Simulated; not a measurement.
# Mg2Si2Fe2, PBE: a self-consistent calculation at fixed positions

Program: an electronic-structure code (development build), plane waves with its own PAW datasets. The cell is a known structure type with other elements put in, then strained and with its atoms displaced. It was generated, and needn't be a real material.

## Input

Lengths are in Å, energies in eV and positions fractional. Keys for the starting density, mixing and convergence are left out.

```yaml
crystal:
  lattice:
    - [2.036919, 3.182895, -0.123428]
    - [-2.001022, 3.162169, -0.012706]
    - [-0.244387, -0.17348, 8.454599]
  atoms:
    - { symbol: Mg, position: [0.981815, 0.009105, 0.010111] }
    - { symbol: Mg, position: [0.01785, 0.977753, 0.509665] }
    - { symbol: Si, position: [0.344834, 0.326497, 0.241644] }
    - { symbol: Si, position: [0.667028, 0.708856, 0.74796] }
    - { symbol: Fe, position: [0.31932, 0.355058, 0.760605] }
    - { symbol: Fe, position: [0.666932, 0.655756, 0.24481] }
kpoints:
  mp_grid: { grid: [5, 5, 2], shift: [0.5, 0.5, 0.0] }
magnetization:
  spin_polarized: false
scf:
  occupations: { method: fermi_dirac, width: 0.0144 }
  lower_state_search: "off"
hamiltonian:
  pseudopotentials: { kind: paw }
  xc: pbe
basis:
  ecutwfc: 420
```

## Result

- Free energy: -14078.7710 eV per cell, -2346.4618 eV per atom (its zero depends on the PAW datasets)
- Energy extrapolated to zero smearing: -14078.7687 eV per cell
- Valence electrons: 60
- k-points at the start of the run: 26
- Spin: not polarised

Electrons near each atom are the smooth valence density's integral over a sphere (radii in Å: Mg 1.40, Si 1.40, Fe 1.40). The spheres may overlap, only waves up to 11 Å⁻¹ are summed, and the values aren't ionic charges.

| Atom | Electrons |
|---|---|
| Mg 1 | 8.82 |
| Mg 2 | 8.77 |
| Si 3 | 3.75 |
| Si 4 | 3.65 |
| Fe 5 | 15.94 |
| Fe 6 | 15.99 |

Long-wave Fourier components of the smooth valence density, as its integral over the cell times exp(-iG·r), in electrons:

| h k l | d, Å | Re | Im |
|---|---|---|---|
| 0 0 1 | 8.439 | 1.65 | -0.05 |
| 0 0 2 | 4.220 | -14.9 | -1.44 |
| 1 0 0 | 3.417 | 1.86 | -0.43 |
| 0 1 0 | 3.389 | -0.68 | 1.22 |
| 1 0 -1 | 3.247 | -19.7 | 0.20 |
| 0 1 1 | 3.172 | 16.1 | -2.17 |
| 1 1 0 | 3.170 | 2.38 | 0.72 |
| 0 1 -1 | 3.118 | -17.3 | -1.38 |
| 1 0 1 | 3.093 | 18.2 | 2.19 |
| 1 1 -1 | 3.009 | 18.3 | 1.10 |
| 1 1 1 | 2.928 | -19.1 | 0.08 |
| 0 0 3 | 2.813 | -3.36 | 0.11 |
| 1 0 -2 | 2.751 | 22.4 | 2.23 |
| 0 1 2 | 2.675 | 27.9 | -2.07 |

This state isn't known to be the ground state.
